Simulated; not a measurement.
# SCe2, PBE: a self-consistent calculation at fixed positions

Program: an electronic-structure code (development build), plane waves with its own PAW datasets. The cell is a known structure type with other elements put in, then strained and with its atoms displaced. It was generated, and needn't be a real material.

## Input

Lengths are in Å, energies in eV and positions fractional. Keys for the starting density, mixing and convergence are left out.

```yaml
crystal:
  lattice:
    - [0.00996, 3.612513, 3.623114]
    - [3.62267, 0.012267, 3.620807]
    - [3.622107, 3.609642, 0.012831]
  atoms:
    - { symbol: S, position: [0.988587, 0.06201, 0.000865] }
    - { symbol: Ce, position: [0.297186, 0.215721, 0.212682] }
    - { symbol: Ce, position: [0.749468, 0.854286, 0.664464] }
kpoints:
  mp_grid: { grid: [4, 4, 4], shift: [0.0, 0.0, 0.0] }
magnetization:
  spin_polarized: false
scf:
  occupations: { method: fermi_dirac }
  lower_state_search: "off"
hamiltonian:
  pseudopotentials: { kind: paw }
  xc: pbe
basis:
  ecutwfc: 420
```

## Result

- Free energy: -14055.0845 eV per cell, -4685.0282 eV per atom (its zero depends on the PAW datasets)
- Energy extrapolated to zero smearing: -14054.8179 eV per cell
- Valence electrons: 30
- k-points at the start of the run: 36
- Spin: not polarised

Electrons near each atom are the smooth valence density's integral over a sphere (radii in Å: S 1.32, Ce 1.40). The spheres may overlap, only waves up to 11 Å⁻¹ are summed, and the values aren't ionic charges.

| Atom | Electrons |
|---|---|
| S 1 | 5.33 |
| Ce 2 | 9.41 |
| Ce 3 | 9.41 |

Long-wave Fourier components of the smooth valence density, as its integral over the cell times exp(-iG·r), in electrons:

| h k l | d, Å | Re | Im |
|---|---|---|---|
| 1 1 1 | 4.185 | 1.79 | -1.30 |
| 1 0 0 | 4.170 | 1.78 | 0.60 |
| 0 1 0 | 4.166 | 9.46 | -2.79 |
| 0 0 1 | 4.165 | 1.89 | -0.86 |
| 0 1 1 | 3.617 | -8.12 | -3.35 |
| 1 1 0 | 3.615 | -7.39 | 3.04 |
| 1 0 1 | 3.605 | -7.56 | -2.52 |
| 1 2 1 | 2.561 | 7.04 | -2.40 |
| 2 1 1 | 2.558 | 8.46 | -1.32 |
| 1 1 2 | 2.557 | 7.91 | 2.01 |
| 1 0 -1 | 2.554 | 7.62 | -3.23 |
| 1 -1 0 | 2.550 | 7.27 | 1.26 |
| 0 1 -1 | 2.547 | 6.34 | -3.86 |
| 1 2 2 | 2.185 | 2.53 | -0.47 |

This state isn't known to be the ground state.
